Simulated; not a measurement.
# Sc4Rb6Si4, a composed functional: a self-consistent calculation at fixed positions

Program: an electronic-structure code (development build), plane waves with its own PAW datasets. The cell is a known structure type with other elements put in, then strained and with its atoms displaced. It was generated, and needn't be a real material.

## Input

Lengths are in Å, energies in eV and positions fractional. Keys for the starting density, mixing and convergence are left out.

```yaml
crystal:
  lattice:
    - [7.802767, 0.015695, -0.039763]
    - [0.021459, 10.48396, -0.031364]
    - [-0.025255, -0.01457, 4.942118]
  atoms:
    - { symbol: Sc, position: [0.394973, 0.16566, 0.011644] }
    - { symbol: Sc, position: [0.611537, 0.828365, 0.010928] }
    - { symbol: Sc, position: [0.893214, 0.3324, 0.998818] }
    - { symbol: Sc, position: [0.108759, 0.672195, 0.013458] }
    - { symbol: Rb, position: [0.190919, 0.407419, 0.492545] }
    - { symbol: Rb, position: [0.808201, 0.58699, 0.506099] }
    - { symbol: Rb, position: [0.690972, 0.08845, 0.498922] }
    - { symbol: Rb, position: [0.301974, 0.915321, 0.497903] }
    - { symbol: Rb, position: [0.98942, 0.994962, 0.005984] }
    - { symbol: Rb, position: [0.512435, 0.502783, 0.004636] }
    - { symbol: Si, position: [0.068903, 0.149315, 0.507518] }
    - { symbol: Si, position: [0.925393, 0.85512, 0.479669] }
    - { symbol: Si, position: [0.558388, 0.35003, 0.495085] }
    - { symbol: Si, position: [0.423486, 0.645063, 0.491358] }
kpoints:
  mp_grid: { grid: [3, 2, 4], shift: [0.0, 0.5, 0.0] }
magnetization:
  spin_polarized: false
scf:
  occupations: { method: gaussian, width: 0.0328 }
  lower_state_search: "off"
hamiltonian:
  pseudopotentials: { kind: paw }
  xc: { exchange: rpw86, correlation: lda }
basis:
  ecutwfc: 420
```

## Result

- Free energy: -31422.7519 eV per cell, -2244.4823 eV per atom (its zero depends on the PAW datasets)
- Energy extrapolated to zero smearing: -31422.7479 eV per cell
- Valence electrons: 114
- k-points at the start of the run: 12
- Spin: not polarised

Electrons near each atom are the smooth valence density's integral over a sphere (radii in Å: Sc 1.40, Rb 1.40, Si 1.40). The spheres may overlap, only waves up to 11 Å⁻¹ are summed, and the values aren't ionic charges.

| Atom | Electrons |
|---|---|
| Sc 1 | 9.34 |
| Sc 2 | 9.34 |
| Sc 3 | 9.35 |
| Sc 4 | 9.34 |
| Rb 5 | 7.61 |
| Rb 6 | 7.59 |
| Rb 7 | 7.60 |
| Rb 8 | 7.60 |
| Rb 9 | 7.65 |
| Rb 10 | 7.65 |
| Si 11 | 3.14 |
| Si 12 | 3.17 |
| Si 13 | 3.15 |
| Si 14 | 3.14 |

Long-wave Fourier components of the smooth valence density, as its integral over the cell times exp(-iG·r), in electrons:

| h k l | d, Å | Re | Im |
|---|---|---|---|
| 0 1 0 | 10.484 | 0.33 | 0.20 |
| 1 0 0 | 7.802 | 0.27 | 1.01 |
| 1 1 0 | 6.271 | -1.85 | 0.19 |
| 1 -1 0 | 6.247 | -1.20 | -0.64 |
| 0 2 0 | 5.242 | 3.49 | 0.16 |
| 0 0 1 | 4.942 | 10.8 | -2.97 |
| 0 1 -1 | 4.480 | -0.83 | 1.34 |
| 0 1 1 | 4.460 | 0.76 | 0.56 |
| 1 2 0 | 4.359 | -1.47 | 2.36 |
| 1 -2 0 | 4.343 | 1.06 | -0.71 |
| 1 0 -1 | 4.194 | 0.68 | 0.89 |
| 1 0 1 | 4.156 | -0.90 | 1.66 |
| 1 1 -1 | 3.904 | 0.15 | -0.51 |
| 2 0 0 | 3.901 | 6.19 | -0.31 |

This state isn't known to be the ground state.
